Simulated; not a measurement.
# TiBe7S8, PBEsol +U: a self-consistent calculation at fixed positions

Program: an electronic-structure code (development build), plane waves with its own PAW datasets. The cell is a crystal's, with a point defect. It was generated, and needn't be a real material.

## Input

Lengths are in Å, energies in eV and positions fractional. Keys for the starting density, mixing and convergence are left out.

```yaml
crystal:
  lattice:
    - [0.0, 4.88972234, 4.88972234]
    - [4.88972234, 0.0, 4.88972234]
    - [4.88972234, 4.88972234, 0.0]
  atoms:
    - { symbol: Ti, position: [0.0, 0.0, 0.0], spin: 2.0 }
    - { symbol: Be, position: [0.0, 0.0, 0.5] }
    - { symbol: Be, position: [0.0, 0.5, 0.0] }
    - { symbol: Be, position: [0.0, 0.5, 0.5] }
    - { symbol: Be, position: [0.5, 0.0, 0.0] }
    - { symbol: Be, position: [0.5, 0.0, 0.5] }
    - { symbol: Be, position: [0.5, 0.5, 0.0] }
    - { symbol: Be, position: [0.5, 0.5, 0.5] }
    - { symbol: S, position: [0.124747077, 0.124747077, 0.124747077] }
    - { symbol: S, position: [0.124747077, 0.124747077, 0.625758768] }
    - { symbol: S, position: [0.124747077, 0.625758768, 0.124747077] }
    - { symbol: S, position: [0.125, 0.625, 0.625] }
    - { symbol: S, position: [0.625758768, 0.124747077, 0.124747077] }
    - { symbol: S, position: [0.625, 0.125, 0.625] }
    - { symbol: S, position: [0.625, 0.625, 0.125] }
    - { symbol: S, position: [0.625, 0.625, 0.625] }
kpoints:
  mp_grid: { grid: [3, 3, 3], shift: [0.0, 0.0, 0.0] }
magnetization:
  spin_polarized: true
scf:
  occupations: { method: fermi_dirac }
hamiltonian:
  pseudopotentials: { kind: paw }
  xc: pbesol
  hubbard:
    projectors: all-electron-ortho-atomic
    sites: [{ species: Ti, l: d, u_eff: 2.25 }]
basis:
  ecutwfc: 420
```

## Result

- Free energy: -10197.8699 eV per cell, -637.3669 eV per atom (its zero depends on the PAW datasets)
- Energy extrapolated to zero smearing: -10197.8591 eV per cell
- Valence electrons: 74
- k-points at the start of the run: 4
- Spin: collinear
- Total spin moment of the cell: about 2.0 μB

Electrons near each atom are the smooth valence density's integral over a sphere (radii in Å: Ti 1.40, Be 1.31, S 1.32). The spheres may overlap, only waves up to 11 Å⁻¹ are summed, and the values aren't ionic charges. The spin moments are the program's own, from other spheres that don't overlap.

| Atom | Electrons | Spin moment, μB |
|---|---|---|
| Ti 1 | 12.19 | 1.03 |
| Be 2 | 2.34 | 0.02 |
| Be 3 | 2.34 | 0.02 |
| Be 4 | 2.34 | 0.02 |
| Be 5 | 2.34 | 0.02 |
| Be 6 | 2.34 | 0.02 |
| Be 7 | 2.34 | 0.02 |
| Be 8 | 2.33 | 0.00 |
| S 9 | 5.72 | 0.01 |
| S 10 | 5.72 | 0.01 |
| S 11 | 5.72 | 0.01 |
| S 12 | 5.54 | 0.00 |
| S 13 | 5.72 | 0.01 |
| S 14 | 5.54 | 0.00 |
| S 15 | 5.54 | 0.00 |
| S 16 | 5.54 | 0.00 |

Eigenvalues of the Hubbard occupation matrices (spin up; spin down):

- Ti 1 3d: 0.24 0.24 0.24 0.85 0.85; 0.08 0.08 0.20 0.20 0.20

Long-wave Fourier components of the smooth valence density, as its integral over the cell times exp(-iG·r), in electrons:

| h k l | d, Å | Re | Im |
|---|---|---|---|
| 0 1 0 | 5.646 | 8.89 | -0.02 |
| 1 0 0 | 5.646 | 8.89 | -0.02 |
| 1 1 1 | 5.646 | 8.89 | 0.02 |
| 0 0 1 | 5.646 | 8.89 | -0.02 |
| 0 1 1 | 4.890 | 8.57 | 0.00 |
| 1 0 1 | 4.890 | 8.57 | 0.00 |
| 1 1 0 | 4.890 | 8.57 | 0.00 |
| 1 -1 0 | 3.458 | 7.49 | 0.00 |
| 1 2 1 | 3.458 | 7.49 | 0.00 |
| 2 1 1 | 3.458 | 7.49 | 0.00 |
| 0 1 -1 | 3.458 | 7.49 | 0.00 |
| 1 0 -1 | 3.458 | 7.49 | 0.00 |
| 1 1 2 | 3.458 | 7.49 | 0.00 |
| 0 2 1 | 2.949 | 6.83 | -0.04 |

This state isn't known to be the ground state.
